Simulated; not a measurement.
# O4H2Cr2, PBE +U: a self-consistent calculation at fixed positions

Program: an electronic-structure code (development build), plane waves with its own PAW datasets. The cell is strained, with displaced atoms. It was generated, and needn't be a real material.

## Input

Lengths are in Å, energies in eV and positions fractional. Keys for the starting density, mixing and convergence are left out.

```yaml
crystal:
  lattice:
    - [4.887938, -0.058369, 0.00037]
    - [-0.051889, 4.347752, 0.042652]
    - [0.000225, 0.029173, 2.971451]
  atoms:
    - { symbol: O, position: [0.605906, 0.000392, 0.984129] }
    - { symbol: O, position: [0.111118, 0.013042, 0.503544] }
    - { symbol: H, position: [0.48692, 0.186189, 0.014454] }
    - { symbol: H, position: [0.984834, 0.80533, 0.503634] }
    - { symbol: Cr, position: [0.999885, 0.243739, 0.005618], spin: 3.0 }
    - { symbol: Cr, position: [0.525808, 0.751074, 0.523957], spin: -3.0 }
    - { symbol: O, position: [0.303272, 0.47351, 0.01082] }
    - { symbol: O, position: [0.803645, 0.492634, 0.483021] }
kpoints:
  mp_grid: { grid: [4, 4, 6], shift: [0.5, 0.0, 0.5] }
magnetization:
  spin_polarized: true
scf:
  occupations: { method: fermi_dirac }
hamiltonian:
  pseudopotentials: { kind: paw }
  xc: pbe
  hubbard:
    projectors: all-electron-ortho-atomic
    sites:
      - { species: Cr, l: d, u_eff: 2.98 }
      - { species: O, l: p, u_eff: 0.0 }
    v: [{ species: [Cr, O], l: [d, p], v: 0.55, r_cut: 2.122 }]
basis:
  ecutwfc: 420
```

## Result

- Free energy: -9055.3111 eV per cell, -1131.9139 eV per atom (its zero depends on the PAW datasets)
- Energy extrapolated to zero smearing: -9055.3111 eV per cell
- Valence electrons: 54
- k-points at the start of the run: 48
- Spin: collinear
- Total spin moment of the cell: about 0.0 μB

Electrons near each atom are the smooth valence density's integral over a sphere (radii in Å: O 0.95, H 0.66, Cr 1.40). The spheres may overlap, only waves up to 11 Å⁻¹ are summed, and the values aren't ionic charges. The spin moments are the program's own, from other spheres that don't overlap.

| Atom | Electrons | Spin moment, μB |
|---|---|---|
| O 1 | 5.99 | 0.00 |
| O 2 | 5.91 | 0.00 |
| H 3 | 0.98 | 0.00 |
| H 4 | 0.84 | 0.01 |
| Cr 5 | 14.50 | 2.14 |
| Cr 6 | 14.30 | -2.16 |
| O 7 | 5.77 | 0.03 |
| O 8 | 5.78 | -0.03 |

Long-wave Fourier components of the smooth valence density, as the integral over the cell of the density times exp(-iG·r), in electrons:

| h k l | d, Å | Re | Im |
|---|---|---|---|
| 1 0 0 | 4.887 | 0.08 | 1.71 |
| 0 1 0 | 4.346 | 0.93 | -1.57 |
| 1 -1 0 | 3.287 | 2.60 | 18.4 |
| 1 1 0 | 3.210 | -2.25 | -18.4 |
| 0 0 1 | 2.971 | 0.11 | 0.79 |
| 1 0 1 | 2.539 | 6.45 | -5.68 |
| 1 0 -1 | 2.538 | 6.97 | -2.14 |
| 0 1 1 | 2.475 | -1.25 | -16.0 |
| 2 0 0 | 2.443 | 11.9 | -5.16 |
| 0 1 -1 | 2.431 | 1.89 | -17.9 |
| 1 -1 -1 | 2.220 | -2.63 | 10.5 |
| 1 1 1 | 2.197 | -1.81 | 10.6 |
| 1 -1 1 | 2.188 | -4.90 | 10.3 |
| 0 2 0 | 2.173 | -1.65 | 0.35 |

This state isn't known to be the ground state.
